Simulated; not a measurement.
# Bi2Li2F8, r2SCAN: a self-consistent calculation at fixed positions

Program: an electronic-structure code (development build), plane waves with its own PAW datasets. The cell is a slab in vacuum. It was generated, and needn't be a real material.

## Input

Lengths are in Å, energies in eV and positions fractional. Keys for the starting density, mixing and convergence are left out.

```yaml
crystal:
  lattice:
    - [5.366413, 0.0, 0.0]
    - [0.035503, 5.305943, 0.0]
    - [0.0, 0.0, 22.30514311]
  atoms:
    - { symbol: Bi, position: [0.30295, 0.299118, 0.52024158] }
    - { symbol: Bi, position: [0.790895, 0.278421, 0.39177796] }
    - { symbol: Li, position: [0.790421, 0.799028, 0.51846421] }
    - { symbol: Li, position: [0.298323, 0.792893, 0.3932618] }
    - { symbol: F, position: [0.433098, 0.518953, 0.43133567] }
    - { symbol: F, position: [0.50965, 0.651044, 0.5584968] }
    - { symbol: F, position: [0.140776, 0.065875, 0.43039837] }
    - { symbol: F, position: [0.059927, 0.956225, 0.56039009] }
    - { symbol: F, position: [0.638831, 0.080792, 0.47952409] }
    - { symbol: F, position: [0.063626, 0.460134, 0.60822204] }
    - { symbol: F, position: [0.957313, 0.524714, 0.4781032] }
    - { symbol: F, position: [0.521675, 0.154622, 0.60590498] }
kpoints:
  mp_grid: { grid: [4, 4, 1], shift: [0.5, 0.5, 0.0] }
magnetization:
  spin_polarized: false
scf:
  occupations: { method: fermi_dirac }
hamiltonian:
  pseudopotentials: { kind: paw }
  xc: r2scan
basis:
  ecutwfc: 500
```

## Result

- Free energy: -31709.1188 eV per cell, -2642.4266 eV per atom (its zero depends on the PAW datasets)
- Energy extrapolated to zero smearing: -31708.9289 eV per cell
- Valence electrons: 92
- k-points at the start of the run: 8
- Spin: not polarised

Electrons near each atom are the smooth valence density's integral over a sphere (radii in Å: Bi 1.40, Li 1.40, F 0.96). The spheres may overlap, only waves up to 11 Å⁻¹ are summed, and the values aren't ionic charges.

| Atom | Electrons |
|---|---|
| Bi 1 | 12.39 |
| Bi 2 | 12.47 |
| Li 3 | 3.57 |
| Li 4 | 3.17 |
| F 5 | 6.72 |
| F 6 | 6.63 |
| F 7 | 6.71 |
| F 8 | 6.60 |
| F 9 | 6.70 |
| F 10 | 6.46 |
| F 11 | 6.68 |
| F 12 | 6.50 |

Long-wave Fourier components of the smooth valence density, as the integral over the cell of the density times exp(-iG·r), in electrons:

| h k l | d, Å | Re | Im |
|---|---|---|---|
| 0 0 1 | 22.305 | -81.8 | -2.40 |
| 0 0 2 | 11.153 | 55.4 | 3.25 |
| 0 0 3 | 7.435 | -23.6 | -2.19 |
| 0 0 4 | 5.576 | -2.35 | 0.13 |
| 1 0 0 | 5.366 | -1.51 | -4.16 |
| 0 1 0 | 5.306 | -5.62 | -21.7 |
| 1 0 1 | 5.217 | 8.03 | 3.22 |
| 1 0 -1 | 5.217 | -4.43 | 6.67 |
| 0 1 1 | 5.162 | 0.84 | 18.3 |
| 0 1 -1 | 5.162 | 8.66 | 17.9 |
| 1 0 2 | 4.836 | -11.8 | -3.71 |
| 1 0 -2 | 4.836 | 7.04 | -9.28 |
| 0 1 2 | 4.791 | 3.79 | -9.87 |
| 0 1 -2 | 4.791 | -9.03 | -8.81 |

This state isn't known to be the ground state.
